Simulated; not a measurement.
# Mg3Gd3Pd3, PBE: a self-consistent calculation at fixed positions

Program: an electronic-structure code (development build), plane waves with its own PAW datasets. The cell is a known structure type with other elements put in, at an estimated volume. It was generated, and needn't be a real material.

## Input

Lengths are in Å, energies in eV and positions fractional. Keys for the starting density, mixing and convergence are left out.

```yaml
crystal:
  lattice:
    - [7.39224815, 0.0, 0.0]
    - [-3.69612357, 6.40187682, 0.0]
    - [0.0, 0.0, 4.09698852]
  atoms:
    - { symbol: Mg, position: [0.7553, 0.0, 0.5] }
    - { symbol: Mg, position: [0.2447, 0.2447, 0.5] }
    - { symbol: Mg, position: [0.0, 0.7553, 0.5] }
    - { symbol: Gd, position: [0.41136, 0.0, 0.0], spin: 7.0 }
    - { symbol: Gd, position: [0.58864, 0.58864, 0.0], spin: -7.0 }
    - { symbol: Gd, position: [0.0, 0.41136, 0.0], spin: 7.0 }
    - { symbol: Pd, position: [0.0, 0.0, 0.0], spin: -1.0 }
    - { symbol: Pd, position: [0.3333, 0.6667, 0.5], spin: 1.0 }
    - { symbol: Pd, position: [0.6667, 0.3333, 0.5], spin: -1.0 }
kpoints:
  mp_grid: { grid: [3, 3, 5], shift: [0.0, 0.0, 0.5] }
magnetization:
  spin_polarized: true
scf:
  occupations: { method: fermi_dirac, width: 0.027 }
hamiltonian:
  pseudopotentials: { kind: paw }
  xc: pbe
basis:
  ecutwfc: 420
```

## Result

- Free energy: -54692.6640 eV per cell, -6076.9627 eV per atom (its zero depends on the PAW datasets)
- Energy extrapolated to zero smearing: -54692.6566 eV per cell
- Valence electrons: 138
- k-points at the start of the run: 15
- Spin: collinear
- Total spin moment of the cell: about 7.2 μB

Electrons near each atom are the smooth valence density's integral over a sphere (radii in Å: Mg 1.40, Gd 1.40, Pd 1.40). The spheres may overlap, only waves up to 11 Å⁻¹ are summed, and the values aren't ionic charges. The spin moments are the program's own, from other spheres that don't overlap.

| Atom | Electrons | Spin moment, μB |
|---|---|---|
| Mg 1 | 9.10 | 0.00 |
| Mg 2 | 9.10 | 0.01 |
| Mg 3 | 9.10 | 0.00 |
| Gd 4 | 15.72 | 6.99 |
| Gd 5 | 15.72 | -7.00 |
| Gd 6 | 15.72 | 6.99 |
| Pd 7 | 17.39 | 0.00 |
| Pd 8 | 17.34 | 0.00 |
| Pd 9 | 17.34 | 0.00 |

Long-wave Fourier components of the smooth valence density, as its integral over the cell times exp(-iG·r), in electrons:

| h k l | d, Å | Re | Im |
|---|---|---|---|
| 0 1 0 | 6.402 | -1.17 | 0.00 |
| 1 0 0 | 6.402 | -1.17 | 0.00 |
| 1 -1 0 | 6.402 | -1.18 | 0.00 |
| 0 0 1 | 4.097 | 0.49 | 0.00 |
| 1 1 0 | 3.696 | 17.8 | -8.74 |
| 1 -2 0 | 3.696 | 17.8 | -8.74 |
| 2 -1 0 | 3.696 | 17.8 | 8.74 |
| 0 1 1 | 3.451 | 9.68 | 0.00 |
| 0 1 -1 | 3.451 | 9.68 | 0.00 |
| 1 0 1 | 3.451 | 9.68 | 0.00 |
| 1 0 -1 | 3.451 | 9.68 | 0.00 |
| 1 -1 1 | 3.451 | 9.71 | 0.00 |
| 1 -1 -1 | 3.451 | 9.71 | 0.00 |
| 0 2 0 | 3.201 | 13.4 | 0.00 |

This state isn't known to be the ground state.
